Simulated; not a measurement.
# Hf2Ge4, PBE: a self-consistent calculation at fixed positions

Program: an electronic-structure code (development build), plane waves with its own PAW datasets. The cell is strained, with displaced atoms. It was generated, and needn't be a real material.

## Input

Lengths are in Å, energies in eV and positions fractional. Keys for the starting density, mixing and convergence are left out.

```yaml
crystal:
  lattice:
    - [4.032943, 0.018183, 0.012195]
    - [1.980719, -7.57451, 0.059066]
    - [-0.012081, 0.026688, -3.683632]
  atoms:
    - { symbol: Hf, position: [0.135991, 0.769582, 0.755206] }
    - { symbol: Hf, position: [0.959741, 0.189982, 0.253827] }
    - { symbol: Ge, position: [0.806597, 0.489818, 0.757052] }
    - { symbol: Ge, position: [0.238612, 0.481966, 0.263829] }
    - { symbol: Ge, position: [0.492084, 0.138782, 0.727849] }
    - { symbol: Ge, position: [0.542226, 0.873912, 0.266535] }
kpoints:
  mp_grid: { grid: [5, 3, 5], shift: [0.0, 0.0, 0.5] }
magnetization:
  spin_polarized: false
scf:
  occupations: { method: fermi_dirac }
  lower_state_search: "off"
hamiltonian:
  pseudopotentials: { kind: paw }
  xc: pbe
basis:
  ecutwfc: 420
```

## Result

- Free energy: -48624.8394 eV per cell, -8104.1399 eV per atom (its zero depends on the PAW datasets)
- Energy extrapolated to zero smearing: -48624.8048 eV per cell
- Valence electrons: 108
- k-points at the start of the run: 38
- Spin: not polarised

Electrons near each atom are the smooth valence density's integral over a sphere (radii in Å: Hf 1.40, Ge 1.40). The spheres may overlap, only waves up to 11 Å⁻¹ are summed, and the values aren't ionic charges.

| Atom | Electrons |
|---|---|
| Hf 1 | 23.93 |
| Hf 2 | 23.99 |
| Ge 3 | 13.08 |
| Ge 4 | 13.14 |
| Ge 5 | 13.10 |
| Ge 6 | 13.07 |

Long-wave Fourier components of the smooth valence density, as its integral over the cell times exp(-iG·r), in electrons:

| h k l | d, Å | Re | Im |
|---|---|---|---|
| 0 1 0 | 7.583 | 3.39 | -1.49 |
| 1 0 0 | 3.906 | 15.7 | -8.46 |
| 1 1 0 | 3.888 | 6.24 | -2.24 |
| 0 2 0 | 3.791 | -14.4 | -4.77 |
| 0 0 1 | 3.683 | -2.91 | -0.05 |
| 0 1 -1 | 3.332 | 19.7 | 6.68 |
| 0 1 1 | 3.295 | -22.2 | -3.82 |
| 1 -1 0 | 3.167 | -24.4 | 6.12 |
| 1 2 0 | 3.138 | -13.8 | 1.21 |
| 1 1 -1 | 2.687 | 17.4 | -5.58 |
| 1 0 -1 | 2.683 | 0.82 | 3.25 |
| 1 0 1 | 2.676 | 3.57 | -2.26 |
| 1 1 1 | 2.661 | -13.5 | 3.56 |
| 0 2 -1 | 2.661 | -4.25 | 5.61 |

This state isn't known to be the ground state.
